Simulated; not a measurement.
# Cd6S4Cl4, PBEsol: a self-consistent calculation at fixed positions

Program: an electronic-structure code (development build), plane waves with its own PAW datasets. The cell is a known structure type with other elements put in, at an estimated volume. It was generated, and needn't be a real material.

## Input

Lengths are in Å, energies in eV and positions fractional. Keys for the starting density, mixing and convergence are left out.

```yaml
crystal:
  lattice:
    - [-4.433903, 4.433903, 4.433903]
    - [4.433903, -4.433903, 4.433903]
    - [4.433903, 4.433903, -4.433903]
  atoms:
    - { symbol: Cd, position: [0.25, 0.5529, 0.3029] }
    - { symbol: Cd, position: [0.75, 0.9471, 0.1971] }
    - { symbol: Cd, position: [0.3029, 0.25, 0.5529] }
    - { symbol: Cd, position: [0.1971, 0.75, 0.9471] }
    - { symbol: Cd, position: [0.5529, 0.3029, 0.25] }
    - { symbol: Cd, position: [0.9471, 0.1971, 0.75] }
    - { symbol: S, position: [0.5418, 0.5418, 0.5418] }
    - { symbol: S, position: [0.5, 0.0, 0.9582] }
    - { symbol: S, position: [0.9582, 0.5, 0.0] }
    - { symbol: S, position: [0.0, 0.9582, 0.5] }
    - { symbol: Cl, position: [0.0214, 0.0214, 0.0214] }
    - { symbol: Cl, position: [0.5, 0.0, 0.4786] }
    - { symbol: Cl, position: [0.4786, 0.5, 0.0] }
    - { symbol: Cl, position: [0.0, 0.4786, 0.5] }
kpoints:
  mp_grid: { grid: [3, 3, 3], shift: [0.5, 0.5, 0.5] }
magnetization:
  spin_polarized: false
scf:
  occupations: { method: fermi_dirac }
  lower_state_search: "off"
hamiltonian:
  pseudopotentials: { kind: paw }
  xc: pbesol
basis:
  ecutwfc: 420
```

## Result

- Free energy: -56897.2969 eV per cell, -4064.0926 eV per atom (its zero depends on the PAW datasets)
- Energy extrapolated to zero smearing: -56897.2969 eV per cell
- Valence electrons: 172
- k-points at the start of the run: 4
- Spin: not polarised

Electrons near each atom are the smooth valence density's integral over a sphere (radii in Å: Cd 1.40, S 1.32, Cl 1.28). The spheres may overlap, only waves up to 11 Å⁻¹ are summed, and the values aren't ionic charges.

| Atom | Electrons |
|---|---|
| Cd 1 | 18.72 |
| Cd 2 | 18.72 |
| Cd 3 | 18.72 |
| Cd 4 | 18.72 |
| Cd 5 | 18.72 |
| Cd 6 | 18.72 |
| S 7 | 5.33 |
| S 8 | 5.33 |
| S 9 | 5.33 |
| S 10 | 5.33 |
| Cl 11 | 6.16 |
| Cl 12 | 6.16 |
| Cl 13 | 6.16 |
| Cl 14 | 6.16 |

Long-wave Fourier components of the smooth valence density, as its integral over the cell times exp(-iG·r), in electrons:

| h k l | d, Å | Re | Im |
|---|---|---|---|
| 0 0 1 | 6.271 | 0.00 | -21.2 |
| 0 1 0 | 6.271 | 0.00 | -21.2 |
| 0 1 -1 | 6.271 | 0.00 | 21.2 |
| 1 0 0 | 6.271 | 0.00 | -21.2 |
| 1 0 -1 | 6.271 | 0.00 | -21.2 |
| 1 -1 0 | 6.271 | 0.00 | 21.2 |
| 1 1 -1 | 4.434 | -21.4 | 0.00 |
| 1 -1 1 | 4.434 | -21.4 | 0.00 |
| 1 -1 -1 | 4.434 | -21.4 | 0.00 |
| 0 1 1 | 3.620 | 17.8 | 35.1 |
| 0 1 -2 | 3.620 | 17.8 | 35.1 |
| 0 2 -1 | 3.620 | -17.8 | 35.1 |
| 1 0 1 | 3.620 | 17.8 | 35.1 |
| 1 0 -2 | 3.620 | -17.8 | -35.1 |

This state isn't known to be the ground state.
